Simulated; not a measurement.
# W6Y2, r2SCAN: a self-consistent calculation at fixed positions

Program: an electronic-structure code (development build), plane waves with its own PAW datasets. The cell is a known structure type with other elements put in, at an estimated volume. It was generated, and needn't be a real material.

## Input

Lengths are in Å, energies in eV and positions fractional. Keys for the starting density, mixing and convergence are left out.

```yaml
crystal:
  lattice:
    - [5.21684184, 0.0, 0.0]
    - [0.0, 5.21684184, 0.0]
    - [0.0, 0.0, 5.21684184]
  atoms:
    - { symbol: W, position: [0.25, 0.0, 0.5] }
    - { symbol: W, position: [0.5, 0.75, 0.0] }
    - { symbol: W, position: [0.75, 0.0, 0.5] }
    - { symbol: W, position: [0.5, 0.25, 0.0] }
    - { symbol: W, position: [0.0, 0.5, 0.75] }
    - { symbol: W, position: [0.0, 0.5, 0.25] }
    - { symbol: "Y", position: [0.0, 0.0, 0.0] }
    - { symbol: "Y", position: [0.5, 0.5, 0.5] }
kpoints:
  mp_grid: { grid: [4, 4, 4], shift: [0.0, 0.0, 0.0] }
magnetization:
  spin_polarized: false
scf:
  occupations: { method: fermi_dirac }
  lower_state_search: "off"
hamiltonian:
  pseudopotentials: { kind: paw }
  xc: r2scan
basis:
  ecutwfc: 500
```

## Result

- Free energy: -70096.4537 eV per cell, -8762.0567 eV per atom (its zero depends on the PAW datasets)
- Energy extrapolated to zero smearing: -70096.3757 eV per cell
- Valence electrons: 106
- k-points at the start of the run: 10
- Spin: not polarised

Electrons near each atom are the smooth valence density's integral over a sphere (radii in Å: W 1.40, Y 1.40). The spheres may overlap, only waves up to 11 Å⁻¹ are summed, and the values aren't ionic charges.

| Atom | Electrons |
|---|---|
| W 1 | 12.50 |
| W 2 | 12.50 |
| W 3 | 12.50 |
| W 4 | 12.50 |
| W 5 | 12.50 |
| W 6 | 12.50 |
| Y 7 | 9.46 |
| Y 8 | 9.46 |

Long-wave Fourier components of the smooth valence density, as its integral over the cell times exp(-iG·r), in electrons:

| h k l | d, Å | Re | Im |
|---|---|---|---|
| 0 1 1 | 3.689 | -4.83 | 0.00 |
| 0 1 -1 | 3.689 | -4.83 | 0.00 |
| 1 0 1 | 3.689 | -4.83 | 0.00 |
| 1 0 -1 | 3.689 | -4.83 | 0.00 |
| 1 1 0 | 3.689 | -4.83 | 0.00 |
| 1 -1 0 | 3.689 | -4.83 | 0.00 |
| 0 0 2 | 2.608 | 21.2 | 0.00 |
| 0 2 0 | 2.608 | 21.2 | 0.00 |
| 2 0 0 | 2.608 | 21.2 | 0.00 |
| 0 1 2 | 2.333 | 20.5 | 0.00 |
| 0 1 -2 | 2.333 | 20.5 | 0.00 |
| 0 2 1 | 2.333 | -20.5 | 0.00 |
| 0 2 -1 | 2.333 | -20.5 | 0.00 |
| 1 0 2 | 2.333 | -20.5 | 0.00 |

This state isn't known to be the ground state.
